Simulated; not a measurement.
# Zn2F4, r2SCAN: a self-consistent calculation at fixed positions

Program: an electronic-structure code (development build), plane waves with its own PAW datasets. The cell matches entry 9007539 of the Crystallography Open Database, at 1.044 times its volume per atom.

## Input

Lengths are in Å, energies in eV and positions fractional. Keys for the starting density, mixing and convergence are left out.

```yaml
crystal:
  lattice:
    - [4.772985, 0.0, 0.0]
    - [0.0, 4.772985, 0.0]
    - [0.0, 0.0, 3.179217]
  atoms:
    - { symbol: Zn, position: [0.0, 0.0, 0.0] }
    - { symbol: Zn, position: [0.5, 0.5, 0.5] }
    - { symbol: F, position: [0.3024, 0.3024, 0.0] }
    - { symbol: F, position: [0.1976, 0.8024, 0.5] }
    - { symbol: F, position: [0.6976, 0.6976, 0.0] }
    - { symbol: F, position: [0.8024, 0.1976, 0.5] }
kpoints:
  mp_grid: { grid: [4, 4, 6], shift: [0.5, 0.5, 0.5] }
magnetization:
  spin_polarized: false
scf:
  occupations: { method: fermi_dirac }
  lower_state_search: "off"
hamiltonian:
  pseudopotentials: { kind: paw }
  xc: r2scan
basis:
  ecutwfc: 500
```

## Result

- Free energy: -9894.2525 eV per cell, -1649.0421 eV per atom (its zero depends on the PAW datasets)
- Energy extrapolated to zero smearing: -9894.2525 eV per cell
- Valence electrons: 52
- k-points at the start of the run: 9
- Spin: not polarised

Electrons near each atom are the smooth valence density's integral over a sphere (radii in Å: Zn 1.40, F 0.96). The spheres may overlap, only waves up to 11 Å⁻¹ are summed, and the values aren't ionic charges.

| Atom | Electrons |
|---|---|
| Zn 1 | 11.40 |
| Zn 2 | 11.40 |
| F 3 | 6.76 |
| F 4 | 6.76 |
| F 5 | 6.76 |
| F 6 | 6.76 |

Long-wave Fourier components of the smooth valence density, as its integral over the cell times exp(-iG·r), in electrons:

| h k l | d, Å | Re | Im |
|---|---|---|---|
| 1 1 0 | 3.375 | 20.0 | 0.00 |
| 1 -1 0 | 3.375 | 20.0 | 0.00 |
| 0 1 1 | 2.646 | 9.08 | 0.00 |
| 0 1 -1 | 2.646 | 9.08 | 0.00 |
| 1 0 1 | 2.646 | 9.08 | 0.00 |
| 1 0 -1 | 2.646 | 9.08 | 0.00 |
| 0 2 0 | 2.386 | -0.14 | 0.00 |
| 2 0 0 | 2.386 | -0.14 | 0.00 |
| 1 1 1 | 2.314 | -16.5 | 0.00 |
| 1 1 -1 | 2.314 | -16.5 | 0.00 |
| 1 -1 1 | 2.314 | 16.5 | 0.00 |
| 1 -1 -1 | 2.314 | 16.5 | 0.00 |
| 1 2 0 | 2.135 | 9.93 | 0.00 |
| 1 -2 0 | 2.135 | -9.93 | 0.00 |

This state isn't known to be the ground state.
